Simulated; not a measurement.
# GdY, a composed functional: a self-consistent calculation at fixed positions

Program: an electronic-structure code (development build), plane waves with its own PAW datasets. The cell is a known structure type with other elements put in, at an estimated volume. It was generated, and needn't be a real material.

## Input

Lengths are in Å, energies in eV and positions fractional. Keys for the starting density, mixing and convergence are left out.

```yaml
crystal:
  lattice:
    - [3.719571, 0.0, 0.0]
    - [0.0, 3.719571, 0.0]
    - [0.0, 0.0, 3.719571]
  atoms:
    - { symbol: Gd, position: [0.0, 0.0, 0.0] }
    - { symbol: "Y", position: [0.5, 0.5, 0.5] }
kpoints:
  mp_grid: { grid: [3, 3, 3], shift: [0, 0, 0] }
magnetization:
  spin_polarized: false
scf:
  occupations: { method: fermi_dirac }
hamiltonian:
  pseudopotentials: { kind: paw }
  xc: { preset: r2scan0, exx: 0.365 }
basis:
  ecutwfc: 500
```

## Result

The hybrid ran on the mesh above. Its free energy and density were then corrected to a 5×5×5 mesh, by adding the change that an r2SCAN run showed between the two meshes.

- Free energy: -13190.0267 eV per cell, -6595.0133 eV per atom (its zero depends on the PAW datasets)
- Valence electrons: 29
- Spin: not polarised

Electrons near each atom are the smooth valence density's integral over a sphere (radii in Å: Gd 1.40, Y 1.40). The spheres may overlap, only waves up to 11 Å⁻¹ are summed, and the values aren't ionic charges.

| Atom | Electrons |
|---|---|
| Gd 1 | 16.14 |
| Y 2 | 9.00 |

Long-wave Fourier components of the smooth valence density, as its integral over the cell times exp(-iG·r), in electrons:

| h k l | d, Å | Re | Im |
|---|---|---|---|
| 0 0 1 | 3.720 | 5.93 | 0.00 |
| 0 1 0 | 3.720 | 5.93 | 0.00 |
| 1 0 0 | 3.720 | 5.93 | 0.00 |
| 0 1 1 | 2.630 | 13.8 | 0.00 |
| 0 1 -1 | 2.630 | 13.8 | 0.00 |
| 1 0 1 | 2.630 | 13.8 | 0.00 |
| 1 0 -1 | 2.630 | 13.8 | 0.00 |
| 1 1 0 | 2.630 | 13.8 | 0.00 |
| 1 -1 0 | 2.630 | 13.8 | 0.00 |
| 1 1 1 | 2.147 | 4.29 | 0.00 |
| 1 1 -1 | 2.147 | 4.24 | 0.00 |
| 1 -1 1 | 2.147 | 4.24 | 0.00 |
| 1 -1 -1 | 2.147 | 4.24 | 0.00 |
| 0 0 2 | 1.860 | 8.59 | 0.00 |

This state isn't known to be the ground state.
